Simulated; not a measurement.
# Ag2Y2Te4, r2SCAN: a self-consistent calculation at fixed positions

Program: an electronic-structure code (development build), plane waves with its own PAW datasets. The cell is a known structure type with other elements put in, at an estimated volume. It was generated, and needn't be a real material.

## Input

Lengths are in Å, energies in eV and positions fractional. Keys for the starting density, mixing and convergence are left out.

```yaml
crystal:
  lattice:
    - [4.446105, 0.0, 0.0]
    - [0.0, 4.446105, 0.0]
    - [0.0, 0.0, 11.002554]
  atoms:
    - { symbol: Ag, position: [0.75, 0.25, 0.0] }
    - { symbol: Ag, position: [0.25, 0.75, 0.0] }
    - { symbol: "Y", position: [0.25, 0.25, 0.7651] }
    - { symbol: "Y", position: [0.75, 0.75, 0.2349] }
    - { symbol: Te, position: [0.25, 0.25, 0.322] }
    - { symbol: Te, position: [0.75, 0.75, 0.678] }
    - { symbol: Te, position: [0.75, 0.25, 0.5] }
    - { symbol: Te, position: [0.25, 0.75, 0.5] }
kpoints:
  mp_grid: { grid: [4, 4, 2], shift: [0.0, 0.0, 0.0] }
magnetization:
  spin_polarized: false
scf:
  occupations: { method: fermi_dirac, width: 0.0483 }
  lower_state_search: "off"
hamiltonian:
  pseudopotentials: { kind: paw }
  xc: r2scan
basis:
  ecutwfc: 500
```

## Result

- Free energy: -50905.7273 eV per cell, -6363.2159 eV per atom (its zero depends on the PAW datasets)
- Energy extrapolated to zero smearing: -50905.7060 eV per cell
- Valence electrons: 124
- k-points at the start of the run: 12
- Spin: not polarised

Electrons near each atom are the smooth valence density's integral over a sphere (radii in Å: Ag 1.40, Y 1.40, Te 1.40). The spheres may overlap, only waves up to 11 Å⁻¹ are summed, and the values aren't ionic charges.

| Atom | Electrons |
|---|---|
| Ag 1 | 17.93 |
| Ag 2 | 17.93 |
| Y 3 | 8.65 |
| Y 4 | 8.65 |
| Te 5 | 14.25 |
| Te 6 | 14.25 |
| Te 7 | 14.16 |
| Te 8 | 14.16 |

Long-wave Fourier components of the smooth valence density, as its integral over the cell times exp(-iG·r), in electrons:

| h k l | d, Å | Re | Im |
|---|---|---|---|
| 0 0 1 | 11.003 | -5.13 | 0.00 |
| 0 0 2 | 5.501 | 27.2 | 0.00 |
| 0 1 1 | 4.122 | -7.48 | 0.00 |
| 0 1 -1 | 4.122 | 7.48 | 0.00 |
| 1 0 1 | 4.122 | -7.48 | 0.00 |
| 1 0 -1 | 4.122 | 7.48 | 0.00 |
| 0 0 3 | 3.667 | 24.8 | 0.00 |
| 0 1 2 | 3.458 | 18.7 | 0.00 |
| 0 1 -2 | 3.458 | -18.7 | 0.00 |
| 1 0 2 | 3.458 | 18.7 | 0.00 |
| 1 0 -2 | 3.458 | -18.7 | 0.00 |
| 1 1 0 | 3.144 | 15.2 | 0.00 |
| 1 -1 0 | 3.144 | -15.2 | 0.00 |
| 1 1 1 | 3.023 | 13.8 | 0.00 |

This state isn't known to be the ground state.
